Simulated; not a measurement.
# AgMgSbCo2Ta4, r2SCAN: a self-consistent calculation at fixed positions

Program: an electronic-structure code (development build), plane waves with its own PAW datasets. The cell is a stack of two films. It was generated, and needn't be a real material.

## Input

Lengths are in Å, energies in eV and positions fractional. Keys for the starting density, mixing and convergence are left out.

```yaml
crystal:
  lattice:
    - [4.834487, 0.013638, -0.069882]
    - [2.396253, -4.302664, -0.016031]
    - [-0.121315, -0.037687, 8.297596]
  atoms:
    - { symbol: Ag, position: [0.226445, 0.61223, 0.225416] }
    - { symbol: Mg, position: [0.526655, 0.965116, 0.316527] }
    - { symbol: Sb, position: [0.847474, 0.314729, 0.100269] }
    - { symbol: Co, position: [0.71798, 0.455262, 0.8217], spin: 3.0 }
    - { symbol: Co, position: [0.69213, 0.967856, 0.823858], spin: 3.0 }
    - { symbol: Ta, position: [0.186758, 0.934466, 0.712264] }
    - { symbol: Ta, position: [0.906561, 0.611775, 0.553941] }
    - { symbol: Ta, position: [0.240446, 0.432403, 0.912702] }
    - { symbol: Ta, position: [0.511454, 0.274237, 0.543681] }
kpoints:
  mp_grid: { grid: [4, 4, 2], shift: [0.5, 0.5, 0.0] }
magnetization:
  spin_polarized: true
scf:
  occupations: { method: methfessel_paxton, width: 0.0867 }
hamiltonian:
  pseudopotentials: { kind: paw }
  xc: r2scan
basis:
  ecutwfc: 500
```

## Result

- Free energy: -66064.8749 eV per cell, -7340.5417 eV per atom (its zero depends on the PAW datasets)
- Energy extrapolated to zero smearing: -66064.8754 eV per cell
- Valence electrons: 130
- k-points at the start of the run: 16
- Spin: collinear
- Total spin moment of the cell: about 0.6 μB

Electrons near each atom are the smooth valence density's integral over a sphere (radii in Å: Ag 1.40, Mg 1.40, Sb 1.40, Co 1.39, Ta 1.40). The spheres may overlap, only waves up to 11 Å⁻¹ are summed, and the values aren't ionic charges. The spin moments are the program's own, from other spheres that don't overlap.

| Atom | Electrons | Spin moment, μB |
|---|---|---|
| Ag 1 | 18.15 | 0.01 |
| Mg 2 | 9.19 | 0.01 |
| Sb 3 | 13.23 | 0.00 |
| Co 4 | 17.32 | -0.07 |
| Co 5 | 17.10 | 0.48 |
| Ta 6 | 11.17 | -0.03 |
| Ta 7 | 11.29 | 0.05 |
| Ta 8 | 11.33 | -0.02 |
| Ta 9 | 11.32 | 0.08 |

Long-wave Fourier components of the smooth valence density, as its integral over the cell times exp(-iG·r), in electrons:

| h k l | d, Å | Re | Im |
|---|---|---|---|
| 0 0 1 | 8.295 | 9.25 | 19.6 |
| 0 1 0 | 4.309 | -16.2 | -2.95 |
| 1 0 0 | 4.229 | -4.79 | 11.5 |
| 1 1 0 | 4.202 | 0.15 | 14.0 |
| 0 0 2 | 4.147 | -23.4 | 7.40 |
| 0 1 1 | 3.838 | -3.86 | -0.83 |
| 1 0 -1 | 3.814 | 28.0 | 8.19 |
| 0 1 -1 | 3.810 | -14.2 | -15.9 |
| 1 1 -1 | 3.780 | 3.30 | -3.45 |
| 1 0 1 | 3.723 | -16.0 | 3.70 |
| 1 1 1 | 3.717 | 15.8 | -9.50 |
| 1 0 -2 | 3.006 | 16.5 | 21.3 |
| 0 1 2 | 3.001 | -11.8 | -8.84 |
| 1 1 -2 | 2.983 | -2.48 | 14.9 |

This state isn't known to be the ground state.
